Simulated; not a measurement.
# SbP, r2SCAN: a self-consistent calculation at fixed positions

Program: an electronic-structure code (development build), plane waves with its own PAW datasets. The cell is a known structure type with other elements put in, at an estimated volume. It was generated, and needn't be a real material.

## Input

Lengths are in Å, energies in eV and positions fractional. Keys for the starting density, mixing and convergence are left out.

```yaml
crystal:
  lattice:
    - [0.0, 2.843541, 2.843541]
    - [2.843541, 0.0, 2.843541]
    - [2.843541, 2.843541, 0.0]
  atoms:
    - { symbol: Sb, position: [0.0, 0.0, 0.0] }
    - { symbol: P, position: [0.5, 0.5, 0.5] }
kpoints:
  mp_grid: { grid: [6, 6, 6], shift: [0.0, 0.0, 0.0] }
magnetization:
  spin_polarized: false
scf:
  occupations: { method: fermi_dirac }
  lower_state_search: "off"
hamiltonian:
  pseudopotentials: { kind: paw }
  xc: r2scan
basis:
  ecutwfc: 500
```

## Result

- Free energy: -7257.9404 eV per cell, -3628.9702 eV per atom (its zero depends on the PAW datasets)
- Energy extrapolated to zero smearing: -7257.9272 eV per cell
- Valence electrons: 20
- k-points at the start of the run: 16
- Spin: not polarised

Electrons near each atom are the smooth valence density's integral over a sphere (radii in Å: Sb 1.40, P 1.39). The spheres may overlap, only waves up to 11 Å⁻¹ are summed, and the values aren't ionic charges.

| Atom | Electrons |
|---|---|
| Sb 1 | 12.94 |
| P 2 | 4.35 |

Long-wave Fourier components of the smooth valence density, as its integral over the cell times exp(-iG·r), in electrons:

| h k l | d, Å | Re | Im |
|---|---|---|---|
| 0 0 1 | 3.283 | 7.34 | 0.00 |
| 0 1 0 | 3.283 | 7.34 | 0.00 |
| 1 0 0 | 3.283 | 7.34 | 0.00 |
| 1 1 1 | 3.283 | 7.34 | 0.00 |
| 0 1 1 | 2.844 | 9.97 | 0.00 |
| 1 0 1 | 2.844 | 9.97 | 0.00 |
| 1 1 0 | 2.844 | 9.97 | 0.00 |
| 0 1 -1 | 2.011 | 6.17 | 0.00 |
| 1 0 -1 | 2.011 | 6.17 | 0.00 |
| 1 1 2 | 2.011 | 6.17 | 0.00 |
| 1 -1 0 | 2.011 | 6.17 | 0.00 |
| 1 2 1 | 2.011 | 6.17 | 0.00 |
| 2 1 1 | 2.011 | 6.17 | 0.00 |
| 0 1 2 | 1.715 | 4.88 | 0.00 |

This state isn't known to be the ground state.
